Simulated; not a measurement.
# YH2, Hartree-Fock: a self-consistent calculation at fixed positions

Program: an electronic-structure code (development build), plane waves with its own PAW datasets. The cell is a known structure type with other elements put in, then strained and with its atoms displaced. It was generated, and needn't be a real material.

## Input

Lengths are in Å, energies in eV and positions fractional. Keys for the starting density, mixing and convergence are left out.

```yaml
crystal:
  lattice:
    - [-2.003562, 2.034257, 2.446998]
    - [2.016718, -2.051597, 2.471856]
    - [1.972812, 2.020847, -2.461132]
  atoms:
    - { symbol: "Y", position: [0.012817, 0.919739, 0.021539] }
    - { symbol: H, position: [0.711455, 0.18261, 0.439799] }
    - { symbol: H, position: [0.229285, 0.655777, 0.452037] }
kpoints:
  mp_grid: { grid: [4, 4, 4], shift: [0, 0, 0] }
magnetization:
  spin_polarized: false
scf:
  occupations: { method: fermi_dirac, width: 0.0164 }
hamiltonian:
  pseudopotentials: { kind: paw }
  xc: hf
basis:
  ecutwfc: 420
```

## Result

The hybrid ran on the mesh above. Its free energy and density were then corrected to a 6×6×6 mesh, by adding the change that a PBE run showed between the two meshes.

- Free energy: -3837.2898 eV per cell, -1279.0966 eV per atom (its zero depends on the PAW datasets)
- Valence electrons: 13
- k-points at the start of the run: 36
- Spin: not polarised

Electrons near each atom are the smooth valence density's integral over a sphere (radii in Å: Y 1.40, H 0.66). The spheres may overlap, only waves up to 11 Å⁻¹ are summed, and the values aren't ionic charges.

| Atom | Electrons |
|---|---|
| Y 1 | 8.63 |
| H 2 | 0.71 |
| H 3 | 0.70 |

Long-wave Fourier components of the smooth valence density, as the integral over the cell of the density times exp(-iG·r), in electrons:

| h k l | d, Å | Re | Im |
|---|---|---|---|
| 0 1 -1 | 3.139 | 4.48 | 3.23 |
| 1 0 0 | 3.118 | 5.18 | -0.45 |
| 0 1 0 | 3.106 | 4.49 | 2.47 |
| 1 0 -1 | 3.090 | 5.27 | 0.28 |
| 1 -1 0 | 2.866 | 2.64 | -2.24 |
| 0 0 1 | 2.822 | 3.36 | -1.19 |
| 1 1 -1 | 2.459 | 2.19 | 1.69 |
| 1 -1 1 | 2.027 | 3.28 | -1.91 |
| 1 -1 -1 | 1.995 | 3.38 | -1.87 |
| 0 2 -1 | 1.874 | 1.74 | 2.84 |
| 2 0 -1 | 1.858 | 3.34 | -0.02 |
| 1 1 -2 | 1.855 | 2.77 | 1.56 |
| 1 1 0 | 1.853 | 2.89 | 1.59 |
| 1 -2 1 | 1.710 | 0.53 | -1.76 |

This state isn't known to be the ground state.
